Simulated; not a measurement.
# O6PdBa2Yb, PBE: a self-consistent calculation at fixed positions

Program: an electronic-structure code (development build), plane waves with its own PAW datasets. The cell is a known structure type with other elements put in, then strained and with its atoms displaced. It was generated, and needn't be a real material.

## Input

Lengths are in Å, energies in eV and positions fractional. Keys for the starting density, mixing and convergence are left out.

```yaml
crystal:
  lattice:
    - [0.001103, 4.218453, 4.092816]
    - [4.142308, -0.02939, 4.123309]
    - [4.13408, 4.240718, -0.021162]
  atoms:
    - { symbol: O, position: [0.779362, 0.245252, 0.22944] }
    - { symbol: O, position: [0.247101, 0.766419, 0.227672] }
    - { symbol: O, position: [0.251652, 0.757451, 0.766433] }
    - { symbol: O, position: [0.755168, 0.240316, 0.776704] }
    - { symbol: O, position: [0.246626, 0.237257, 0.74348] }
    - { symbol: O, position: [0.757277, 0.767441, 0.239154] }
    - { symbol: Pd, position: [0.013467, 0.985259, 0.992366] }
    - { symbol: Ba, position: [0.274266, 0.236504, 0.244135] }
    - { symbol: Ba, position: [0.754507, 0.76565, 0.740289] }
    - { symbol: Yb, position: [0.500673, 0.529764, 0.49765] }
kpoints:
  mp_grid: { grid: [4, 4, 4], shift: [0.5, 0.0, 0.5] }
magnetization:
  spin_polarized: false
scf:
  occupations: { method: fermi_dirac }
  lower_state_search: "off"
hamiltonian:
  pseudopotentials: { kind: paw }
  xc: pbe
basis:
  ecutwfc: 420
```

## Result

- Free energy: -36076.4775 eV per cell, -3607.6477 eV per atom (its zero depends on the PAW datasets)
- Energy extrapolated to zero smearing: -36076.2594 eV per cell
- Valence electrons: 98
- k-points at the start of the run: 32
- Spin: not polarised

Electrons near each atom are the smooth valence density's integral over a sphere (radii in Å: O 0.95, Pd 1.40, Ba 1.40, Yb 1.40). The spheres may overlap, only waves up to 11 Å⁻¹ are summed, and the values aren't ionic charges.

| Atom | Electrons |
|---|---|
| O 1 | 5.58 |
| O 2 | 5.63 |
| O 3 | 5.73 |
| O 4 | 5.61 |
| O 5 | 5.60 |
| O 6 | 5.70 |
| Pd 7 | 18.01 |
| Ba 8 | 7.38 |
| Ba 9 | 7.37 |
| Yb 10 | 22.43 |

Long-wave Fourier components of the smooth valence density, as its integral over the cell times exp(-iG·r), in electrons:

| h k l | d, Å | Re | Im |
|---|---|---|---|
| 0 1 0 | 4.836 | -1.61 | 4.99 |
| 0 0 1 | 4.823 | -2.47 | 0.38 |
| 1 1 1 | 4.792 | -2.28 | 4.23 |
| 1 0 0 | 4.790 | -4.64 | -1.16 |
| 1 0 1 | 4.244 | 32.7 | -0.07 |
| 0 1 1 | 4.138 | 32.1 | -1.80 |
| 1 1 0 | 4.118 | 32.1 | -3.58 |
| 0 1 -1 | 2.974 | 25.2 | -2.64 |
| 1 -1 0 | 2.965 | 24.8 | 1.11 |
| 1 1 2 | 2.960 | 25.3 | 0.47 |
| 2 1 1 | 2.938 | 24.6 | -5.52 |
| 1 2 1 | 2.922 | 23.9 | -4.21 |
| 1 0 -1 | 2.916 | 24.8 | -1.06 |
| 1 -1 1 | 2.557 | -6.80 | -4.18 |

This state isn't known to be the ground state.
